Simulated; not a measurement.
# Sm2Au4, r2SCAN: a self-consistent calculation at fixed positions

Program: an electronic-structure code (development build), plane waves with its own PAW datasets. The cell is a known structure type with other elements put in, at an estimated volume. It was generated, and needn't be a real material.

## Input

Lengths are in Å, energies in eV and positions fractional. Keys for the starting density, mixing and convergence are left out.

```yaml
crystal:
  lattice:
    - [-2.14746606, 3.51724186, 4.12466814]
    - [4.29493113, 0.0, 0.0]
    - [2.14746606, 3.51724186, -4.12466814]
  atoms:
    - { symbol: Sm, position: [0.8116, 0.5616, 0.6884] }
    - { symbol: Sm, position: [0.1884, 0.4384, 0.3116] }
    - { symbol: Au, position: [0.2117, 0.1608, 0.8901] }
    - { symbol: Au, position: [0.6099, 0.1608, 0.2883] }
    - { symbol: Au, position: [0.7883, 0.8392, 0.1099] }
    - { symbol: Au, position: [0.3901, 0.8392, 0.7117] }
kpoints:
  mp_grid: { grid: [4, 5, 4], shift: [0.5, 0.5, 0.5] }
magnetization:
  spin_polarized: false
scf:
  occupations: { method: fermi_dirac }
  lower_state_search: standard
hamiltonian:
  pseudopotentials: { kind: paw }
  xc: r2scan
basis:
  ecutwfc: 500
```

## Result

- Free energy: -69164.7234 eV per cell, -11527.4539 eV per atom (its zero depends on the PAW datasets)
- Energy extrapolated to zero smearing: -69164.5678 eV per cell
- Valence electrons: 108
- k-points at the start of the run: 40 (the crystal's symmetry wasn't imposed)
- Spin: not polarised

Electrons near each atom are the smooth valence density's integral over a sphere (radii in Å: Sm 1.40, Au 1.40). The spheres may overlap, only waves up to 11 Å⁻¹ are summed, and the values aren't ionic charges.

| Atom | Electrons |
|---|---|
| Sm 1 | 13.72 |
| Sm 2 | 13.72 |
| Au 3 | 18.10 |
| Au 4 | 18.11 |
| Au 5 | 18.10 |
| Au 6 | 18.11 |

Long-wave Fourier components of the smooth valence density, as its integral over the cell times exp(-iG·r), in electrons:

| h k l | d, Å | Re | Im |
|---|---|---|---|
| 0 0 1 | 5.353 | 7.62 | 0.00 |
| 1 0 0 | 5.353 | -7.61 | 0.00 |
| 1 0 -1 | 4.125 | -9.41 | 0.00 |
| 1 -1 -1 | 3.809 | 10.2 | 0.00 |
| 0 1 0 | 3.809 | 10.2 | 0.00 |
| 1 0 1 | 3.517 | 22.9 | 0.00 |
| 1 -1 -2 | 2.740 | 23.2 | 0.00 |
| 2 -1 -1 | 2.740 | -23.2 | 0.00 |
| 0 1 -1 | 2.740 | 23.2 | 0.00 |
| 1 1 0 | 2.740 | -23.2 | 0.00 |
| 0 0 2 | 2.676 | -25.7 | 0.00 |
| 2 0 0 | 2.676 | -25.7 | 0.00 |
| 0 1 2 | 2.584 | 31.0 | 0.00 |
| 2 -1 0 | 2.584 | 31.0 | 0.00 |

This state isn't known to be the ground state.
